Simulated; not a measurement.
# HgAg2I4, a composed functional: a self-consistent calculation at fixed positions

Program: an electronic-structure code (development build), plane waves with its own PAW datasets. The cell matches entry 1010459 of the Crystallography Open Database, at 1.012 times its volume per atom.

## Input

Lengths are in Å, energies in eV and positions fractional. Keys for the starting density, mixing and convergence are left out.

```yaml
crystal:
  lattice:
    - [6.366383, 0.0, 0.0]
    - [0.0, 6.366383, 0.0]
    - [0.0, 0.0, 6.366383]
  atoms:
    - { symbol: Hg, position: [0.0, 0.0, 0.0] }
    - { symbol: Ag, position: [0.0, 0.5, 0.5] }
    - { symbol: Ag, position: [0.5, 0.0, 0.5] }
    - { symbol: I, position: [0.27, 0.27, 0.225] }
    - { symbol: I, position: [0.27, 0.73, 0.775] }
    - { symbol: I, position: [0.73, 0.73, 0.225] }
    - { symbol: I, position: [0.73, 0.27, 0.775] }
kpoints:
  mp_grid: { grid: [2, 2, 2], shift: [0, 0, 0] }
magnetization:
  spin_polarized: false
scf:
  occupations: { method: gaussian, width: 0.2576 }
hamiltonian:
  pseudopotentials: { kind: paw }
  xc:
    exchange: pbe
    correlation: pbe
    exx: { coeff: 0.229, omega: 0.167 }
basis:
  ecutwfc: 420
```

## Result

The hybrid ran on the mesh above. Its free energy and density were then corrected to a 3×3×3 mesh, by adding the change that a PBE run showed between the two meshes.

- Free energy: -59074.8570 eV per cell, -8439.2653 eV per atom (its zero depends on the PAW datasets)
- Valence electrons: 126
- k-points at the start of the run: 6
- Spin: not polarised

Electrons near each atom are the smooth valence density's integral over a sphere (radii in Å: Hg 1.40, Ag 1.40, I 1.40). The spheres may overlap, only waves up to 11 Å⁻¹ are summed, and the values aren't ionic charges.

| Atom | Electrons |
|---|---|
| Hg 1 | 18.51 |
| Ag 2 | 17.97 |
| Ag 3 | 17.97 |
| I 4 | 15.11 |
| I 5 | 15.11 |
| I 6 | 15.11 |
| I 7 | 15.11 |

Long-wave Fourier components of the smooth valence density, as the integral over the cell of the density times exp(-iG·r), in electrons:

| h k l | d, Å | Re | Im |
|---|---|---|---|
| 0 0 1 | 6.366 | -7.26 | 0.00 |
| 0 1 0 | 6.366 | 10.2 | 0.00 |
| 1 0 0 | 6.366 | 10.2 | 0.00 |
| 0 1 1 | 4.502 | 14.7 | 0.00 |
| 0 1 -1 | 4.502 | 14.7 | 0.00 |
| 1 0 1 | 4.502 | 14.7 | 0.00 |
| 1 0 -1 | 4.502 | 14.7 | 0.00 |
| 1 1 0 | 4.502 | -14.6 | 0.00 |
| 1 -1 0 | 4.502 | -14.6 | 0.00 |
| 1 1 1 | 3.676 | 43.1 | 45.8 |
| 1 1 -1 | 3.676 | 43.1 | -45.8 |
| 1 -1 1 | 3.676 | 43.1 | -45.8 |
| 1 -1 -1 | 3.676 | 43.1 | 45.8 |
| 0 0 2 | 3.183 | -0.85 | 0.00 |

This state isn't known to be the ground state.
